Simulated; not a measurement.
# La4S4, r2SCAN: a self-consistent calculation at fixed positions

Program: an electronic-structure code (development build), plane waves with its own PAW datasets. The cell is strained, with displaced atoms. It was generated, and needn't be a real material.

## Input

Lengths are in Å, energies in eV and positions fractional. Keys for the starting density, mixing and convergence are left out.

```yaml
crystal:
  lattice:
    - [-2.913632, -0.002393, 2.915623]
    - [2.890819, -5.826482, 2.897595]
    - [2.912593, 5.843471, 2.9098]
  atoms:
    - { symbol: La, position: [0.991372, 0.013722, 0.008786] }
    - { symbol: La, position: [0.969546, 0.496847, 0.497232] }
    - { symbol: La, position: [0.512283, 0.991111, 0.497844] }
    - { symbol: La, position: [0.48508, 0.518469, 0.009805] }
    - { symbol: S, position: [0.999329, 0.254076, 0.755342] }
    - { symbol: S, position: [0.99791, 0.748895, 0.247821] }
    - { symbol: S, position: [0.507932, 0.258417, 0.273076] }
    - { symbol: S, position: [0.483564, 0.745739, 0.757632] }
kpoints:
  mp_grid: { grid: [5, 3, 3], shift: [0.0, 0.0, 0.0] }
magnetization:
  spin_polarized: false
scf:
  occupations: { method: fermi_dirac }
  lower_state_search: "off"
hamiltonian:
  pseudopotentials: { kind: paw }
  xc: r2scan
basis:
  ecutwfc: 500
```

## Result

- Free energy: -28701.1710 eV per cell, -3587.6464 eV per atom (its zero depends on the PAW datasets)
- Energy extrapolated to zero smearing: -28701.1045 eV per cell
- Valence electrons: 68
- k-points at the start of the run: 23
- Spin: not polarised

Electrons near each atom are the smooth valence density's integral over a sphere (radii in Å: La 1.40, S 1.32). The spheres may overlap, only waves up to 11 Å⁻¹ are summed, and the values aren't ionic charges.

| Atom | Electrons |
|---|---|
| La 1 | 8.24 |
| La 2 | 8.28 |
| La 3 | 8.25 |
| La 4 | 8.27 |
| S 5 | 5.47 |
| S 6 | 5.54 |
| S 7 | 5.53 |
| S 8 | 5.49 |

Long-wave Fourier components of the smooth valence density, as its integral over the cell times exp(-iG·r), in electrons:

| h k l | d, Å | Re | Im |
|---|---|---|---|
| 0 0 1 | 6.728 | -0.29 | -1.25 |
| 0 1 0 | 6.702 | -0.57 | 0.59 |
| 0 1 -1 | 5.835 | -0.03 | 0.69 |
| 1 0 0 | 4.122 | -0.05 | 1.27 |
| 0 1 1 | 4.105 | 0.12 | 0.75 |
| 0 1 -2 | 3.521 | -0.63 | 0.25 |
| 1 0 -1 | 3.515 | 0.00 | -1.63 |
| 1 0 1 | 3.515 | 1.13 | -1.61 |
| 1 1 0 | 3.513 | 0.76 | -1.26 |
| 0 2 -1 | 3.510 | -0.24 | -2.07 |
| 1 -1 0 | 3.509 | -0.38 | 1.60 |
| 1 1 -1 | 3.369 | 6.29 | 0.29 |
| 1 -1 1 | 3.365 | 6.17 | 1.78 |
| 0 0 2 | 3.364 | 6.41 | 0.54 |

This state isn't known to be the ground state.
